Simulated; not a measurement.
# Ag3Ca3P3, a composed functional: a self-consistent calculation at fixed positions

Program: an electronic-structure code (development build), plane waves with its own PAW datasets. The cell is a known structure type with other elements put in, at an estimated volume. It was generated, and needn't be a real material.

## Input

Lengths are in Å, energies in eV and positions fractional. Keys for the starting density, mixing and convergence are left out.

```yaml
crystal:
  lattice:
    - [7.108781, 0.0, 0.0]
    - [-3.55439, 6.156388, 0.0]
    - [0.0, 0.0, 4.213561]
  atoms:
    - { symbol: Ag, position: [0.2492, 0.0, 0.0] }
    - { symbol: Ag, position: [0.7508, 0.7508, 0.0] }
    - { symbol: Ag, position: [0.0, 0.2492, 0.0] }
    - { symbol: Ca, position: [0.5854, 0.0, 0.5] }
    - { symbol: Ca, position: [0.4146, 0.4146, 0.5] }
    - { symbol: Ca, position: [0.0, 0.5854, 0.5] }
    - { symbol: P, position: [0.3333, 0.6667, 0.0] }
    - { symbol: P, position: [0.6667, 0.3333, 0.0] }
    - { symbol: P, position: [0.0, 0.0, 0.5] }
kpoints:
  mp_grid: { grid: [2, 2, 3], shift: [0, 0, 0] }
magnetization:
  spin_polarized: false
scf:
  occupations: { method: fermi_dirac }
hamiltonian:
  pseudopotentials: { kind: paw }
  xc: { preset: r2scan0, exx: 0.375 }
basis:
  ecutwfc: 500
```

## Result

The hybrid ran on the mesh above. Its free energy and density were then corrected to a 3×3×4 mesh, by adding the change that an r2SCAN run showed between the two meshes.

- Free energy: -30558.2114 eV per cell, -3395.3568 eV per atom (its zero depends on the PAW datasets)
- Valence electrons: 102
- k-points at the start of the run: 6
- Spin: not polarised

Electrons near each atom are the smooth valence density's integral over a sphere (radii in Å: Ag 1.40, Ca 1.40, P 1.39). The spheres may overlap, only waves up to 11 Å⁻¹ are summed, and the values aren't ionic charges.

| Atom | Electrons |
|---|---|
| Ag 1 | 18.11 |
| Ag 2 | 18.12 |
| Ag 3 | 18.11 |
| Ca 4 | 8.41 |
| Ca 5 | 8.41 |
| Ca 6 | 8.41 |
| P 7 | 4.53 |
| P 8 | 4.53 |
| P 9 | 4.50 |

Long-wave Fourier components of the smooth valence density, as its integral over the cell times exp(-iG·r), in electrons:

| h k l | d, Å | Re | Im |
|---|---|---|---|
| 0 1 0 | 6.156 | 11.2 | 0.00 |
| 1 0 0 | 6.156 | 11.2 | 0.00 |
| 1 -1 0 | 6.156 | 11.2 | 0.00 |
| 0 0 1 | 4.214 | 27.9 | 0.00 |
| 1 1 0 | 3.554 | -14.2 | -16.0 |
| 1 -2 0 | 3.554 | -14.2 | -16.0 |
| 2 -1 0 | 3.554 | -14.2 | 16.0 |
| 0 1 1 | 3.477 | 13.7 | 0.00 |
| 0 1 -1 | 3.477 | 13.7 | 0.00 |
| 1 0 1 | 3.477 | 13.7 | 0.00 |
| 1 0 -1 | 3.477 | 13.7 | 0.00 |
| 1 -1 1 | 3.477 | 13.7 | 0.00 |
| 1 -1 -1 | 3.477 | 13.7 | 0.00 |
| 0 2 0 | 3.078 | -1.89 | 0.00 |

This state isn't known to be the ground state.
